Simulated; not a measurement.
# Ni2F4, r2SCANh: a self-consistent calculation at fixed positions

Program: an electronic-structure code (development build), plane waves with its own PAW datasets. The cell matches entry 2100985 of the Crystallography Open Database, at 1.022 times its volume per atom.

## Input

Lengths are in Å, energies in eV and positions fractional. Keys for the starting density, mixing and convergence are left out.

```yaml
crystal:
  lattice:
    - [4.683227, 0.0, 0.0]
    - [0.0, 4.683227, 0.0]
    - [0.0, 0.0, 3.105835]
  atoms:
    - { symbol: Ni, position: [0.0, 0.0, 0.0], spin: 2.0 }
    - { symbol: Ni, position: [0.5, 0.5, 0.5], spin: -2.0 }
    - { symbol: F, position: [0.30356, 0.30356, 0.0] }
    - { symbol: F, position: [0.19644, 0.80356, 0.5] }
    - { symbol: F, position: [0.69644, 0.69644, 0.0] }
    - { symbol: F, position: [0.80356, 0.19644, 0.5] }
kpoints:
  mp_grid: { grid: [2, 2, 4], shift: [0, 0, 0] }
magnetization:
  spin_polarized: true
scf:
  occupations: { method: fermi_dirac, width: 0.1264 }
hamiltonian:
  pseudopotentials: { kind: paw }
  xc: r2scanh
basis:
  ecutwfc: 500
```

## Result

The hybrid ran on the mesh above. Its free energy and density were then corrected to a 4×4×6 mesh, by adding the change that an r2SCAN run showed between the two meshes.

- Free energy: -14929.7344 eV per cell, -2488.2891 eV per atom (its zero depends on the PAW datasets)
- Valence electrons: 64
- k-points at the start of the run: 9
- Spin: collinear
- Total spin moment of the cell: about 0.0 μB

Electrons near each atom are the smooth valence density's integral over a sphere (radii in Å: Ni 1.38, F 0.96). The spheres may overlap, only waves up to 11 Å⁻¹ are summed, and the values aren't ionic charges. The spin moments are the program's own, from other spheres that don't overlap.

| Atom | Electrons | Spin moment, μB |
|---|---|---|
| Ni 1 | 17.45 | 1.75 |
| Ni 2 | 17.45 | -1.75 |
| F 3 | 6.78 | -0.03 |
| F 4 | 6.78 | 0.03 |
| F 5 | 6.78 | -0.03 |
| F 6 | 6.78 | 0.03 |

Long-wave Fourier components of the smooth valence density, as its integral over the cell times exp(-iG·r), in electrons:

| h k l | d, Å | Re | Im |
|---|---|---|---|
| 1 1 0 | 3.312 | 30.3 | 0.00 |
| 1 -1 0 | 3.312 | 30.3 | 0.00 |
| 0 1 1 | 2.588 | 18.3 | 0.00 |
| 0 1 -1 | 2.588 | 18.3 | 0.00 |
| 1 0 1 | 2.588 | 18.3 | 0.00 |
| 1 0 -1 | 2.588 | 18.3 | 0.00 |
| 0 2 0 | 2.342 | 9.01 | 0.00 |
| 2 0 0 | 2.342 | 9.01 | 0.00 |
| 1 1 1 | 2.265 | -16.1 | 0.00 |
| 1 1 -1 | 2.265 | -16.1 | 0.00 |
| 1 -1 1 | 2.265 | 16.1 | 0.00 |
| 1 -1 -1 | 2.265 | 16.1 | 0.00 |
| 1 2 0 | 2.094 | 9.90 | 0.00 |
| 1 -2 0 | 2.094 | -9.90 | 0.00 |

This state isn't known to be the ground state.
